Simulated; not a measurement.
# O2Ho2Se, PBE +U: a self-consistent calculation at fixed positions

Program: an electronic-structure code (development build), plane waves with its own PAW datasets. The cell is strained, with displaced atoms. It was generated, and needn't be a real material.

## Input

Lengths are in Å, energies in eV and positions fractional. Keys for the starting density, mixing and convergence are left out.

```yaml
crystal:
  lattice:
    - [3.743352, -0.008989, -0.007033]
    - [-1.879461, 3.205767, -0.012277]
    - [-0.0125, -0.032412, 6.625633]
  atoms:
    - { symbol: O, position: [0.325015, 0.646494, 0.619926] }
    - { symbol: O, position: [0.63855, 0.306956, 0.373426] }
    - { symbol: Ho, position: [0.310829, 0.640678, 0.284828], spin: 4.0 }
    - { symbol: Ho, position: [0.681305, 0.325722, 0.712668], spin: -4.0 }
    - { symbol: Se, position: [0.033738, 0.984104, 0.996263] }
kpoints:
  mp_grid: { grid: [6, 6, 3], shift: [0.5, 0.5, 0.5] }
magnetization:
  spin_polarized: true
scf:
  occupations: { method: fermi_dirac, width: 0.0108 }
hamiltonian:
  pseudopotentials: { kind: paw }
  xc: pbe
  hubbard:
    projectors: all-electron-ortho-atomic
    sites: [{ species: Ho, l: f, u_eff: 6.28 }]
basis:
  ecutwfc: 420
```

## Result

- Free energy: -29251.0561 eV per cell, -5850.2112 eV per atom (its zero depends on the PAW datasets)
- Energy extrapolated to zero smearing: -29251.0561 eV per cell
- Valence electrons: 70
- k-points at the start of the run: 54
- Spin: collinear
- Total spin moment of the cell: about 0.0 μB

Electrons near each atom are the smooth valence density's integral over a sphere (radii in Å: O 0.95, Ho 1.40, Se 1.40). The spheres may overlap, only waves up to 11 Å⁻¹ are summed, and the values aren't ionic charges. The spin moments are the program's own, from other spheres that don't overlap.

| Atom | Electrons | Spin moment, μB |
|---|---|---|
| O 1 | 5.78 | 0.01 |
| O 2 | 5.77 | -0.01 |
| Ho 3 | 19.03 | 3.93 |
| Ho 4 | 19.00 | -3.92 |
| Se 5 | 15.34 | 0.00 |

Long-wave Fourier components of the smooth valence density, as its integral over the cell times exp(-iG·r), in electrons:

| h k l | d, Å | Re | Im |
|---|---|---|---|
| 0 0 1 | 6.625 | -1.84 | 0.11 |
| 0 0 2 | 3.313 | -13.9 | 0.16 |
| 1 -1 0 | 3.238 | -9.03 | -2.15 |
| 1 0 0 | 3.225 | -5.23 | -3.32 |
| 0 1 0 | 3.201 | -8.56 | -1.16 |
| 1 -1 1 | 2.911 | 32.4 | -4.83 |
| 1 0 -1 | 2.909 | 34.7 | -2.22 |
| 1 -1 -1 | 2.908 | 0.63 | -2.39 |
| 0 1 -1 | 2.893 | 1.19 | 0.13 |
| 1 0 1 | 2.890 | -1.89 | -1.51 |
| 0 1 1 | 2.871 | 32.5 | 3.69 |
| 1 0 -2 | 2.320 | 13.7 | -1.85 |
| 1 -1 2 | 2.318 | 17.8 | -2.44 |
| 1 -1 -2 | 2.314 | 20.4 | -4.48 |

This state isn't known to be the ground state. An open f shell has many self-consistent states, and a run often ends in a higher one.
